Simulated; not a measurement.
# N2C8Ag4Cu2, PBE: a self-consistent calculation at fixed positions

Program: an electronic-structure code (development build), plane waves with its own PAW datasets. The cell is a known structure type with other elements put in, at an estimated volume. It was generated, and needn't be a real material.

## Input

Lengths are in Å, energies in eV and positions fractional. Keys for the starting density, mixing and convergence are left out.

```yaml
crystal:
  lattice:
    - [0.0, 6.209381, 0.0]
    - [6.376908, -3.10469, 0.0]
    - [-1.887782, 3.10469, -7.390582]
  atoms:
    - { symbol: "N", position: [0.8752, 0.8673, 0.1169] }
    - { symbol: "N", position: [0.1248, 0.1327, 0.8831] }
    - { symbol: C, position: [0.8544, 0.0025, 0.2937] }
    - { symbol: C, position: [0.1456, 0.9975, 0.7063] }
    - { symbol: C, position: [0.7609, 0.6536, 0.1318] }
    - { symbol: C, position: [0.2391, 0.3464, 0.8682] }
    - { symbol: C, position: [0.757, 0.8991, 0.0207] }
    - { symbol: C, position: [0.8786, 0.1009, 0.9793] }
    - { symbol: C, position: [0.243, 0.1009, 0.9793] }
    - { symbol: C, position: [0.1214, 0.8991, 0.0207] }
    - { symbol: Ag, position: [0.14941, 0.62488, 0.32606] }
    - { symbol: Ag, position: [0.85059, 0.37512, 0.67394] }
    - { symbol: Cu, position: [0.25464, 0.5, 0.5] }
    - { symbol: Cu, position: [0.74536, 0.5, 0.5] }
    - { symbol: Ag, position: [0.4556, 0.25361, 0.34241] }
    - { symbol: Ag, position: [0.5444, 0.74639, 0.65759] }
kpoints:
  mp_grid: { grid: [4, 3, 3], shift: [0.5, 0.0, 0.5] }
magnetization:
  spin_polarized: false
scf:
  occupations: { method: methfessel_paxton, width: 0.2269 }
  lower_state_search: "off"
hamiltonian:
  pseudopotentials: { kind: paw }
  xc: pbe
basis:
  ecutwfc: 420
```

## Result

- Free energy: -46348.5183 eV per cell, -2896.7824 eV per atom (its zero depends on the PAW datasets)
- Energy extrapolated to zero smearing: -46348.5155 eV per cell
- Valence electrons: 156
- k-points at the start of the run: 18
- Spin: not polarised

Electrons near each atom are the smooth valence density's integral over a sphere (radii in Å: N 1.02, C 1.06, Ag 1.40, Cu 1.40). The spheres may overlap, only waves up to 11 Å⁻¹ are summed, and the values aren't ionic charges.

| Atom | Electrons |
|---|---|
| N 1 | 6.09 |
| N 2 | 6.09 |
| C 3 | 3.66 |
| C 4 | 3.66 |
| C 5 | 3.66 |
| C 6 | 3.66 |
| C 7 | 4.36 |
| C 8 | 4.36 |
| C 9 | 4.36 |
| C 10 | 4.36 |
| Ag 11 | 17.96 |
| Ag 12 | 17.96 |
| Cu 13 | 18.87 |
| Cu 14 | 18.87 |
| Ag 15 | 17.97 |
| Ag 16 | 17.97 |

Long-wave Fourier components of the smooth valence density, as its integral over the cell times exp(-iG·r), in electrons:

| h k l | d, Å | Re | Im |
|---|---|---|---|
| 0 0 1 | 7.391 | -47.5 | 0.00 |
| 0 1 0 | 6.178 | -40.2 | 0.00 |
| 0 1 -1 | 5.450 | 54.0 | 0.00 |
| 1 0 0 | 5.395 | 2.32 | 0.00 |
| 1 -1 1 | 5.395 | 2.33 | 0.00 |
| 1 -1 0 | 5.014 | 1.01 | 0.00 |
| 1 0 1 | 5.014 | 1.02 | 0.00 |
| 0 1 1 | 4.251 | 54.4 | 0.00 |
| 1 0 -1 | 3.906 | 31.2 | 0.00 |
| 1 -1 2 | 3.906 | 31.2 | 0.00 |
| 0 0 2 | 3.695 | 10.5 | 0.00 |
| 0 1 -2 | 3.586 | -35.6 | 0.00 |
| 1 1 0 | 3.507 | -0.95 | 0.00 |
| 1 -2 1 | 3.507 | -0.95 | 0.00 |

This state isn't known to be the ground state.
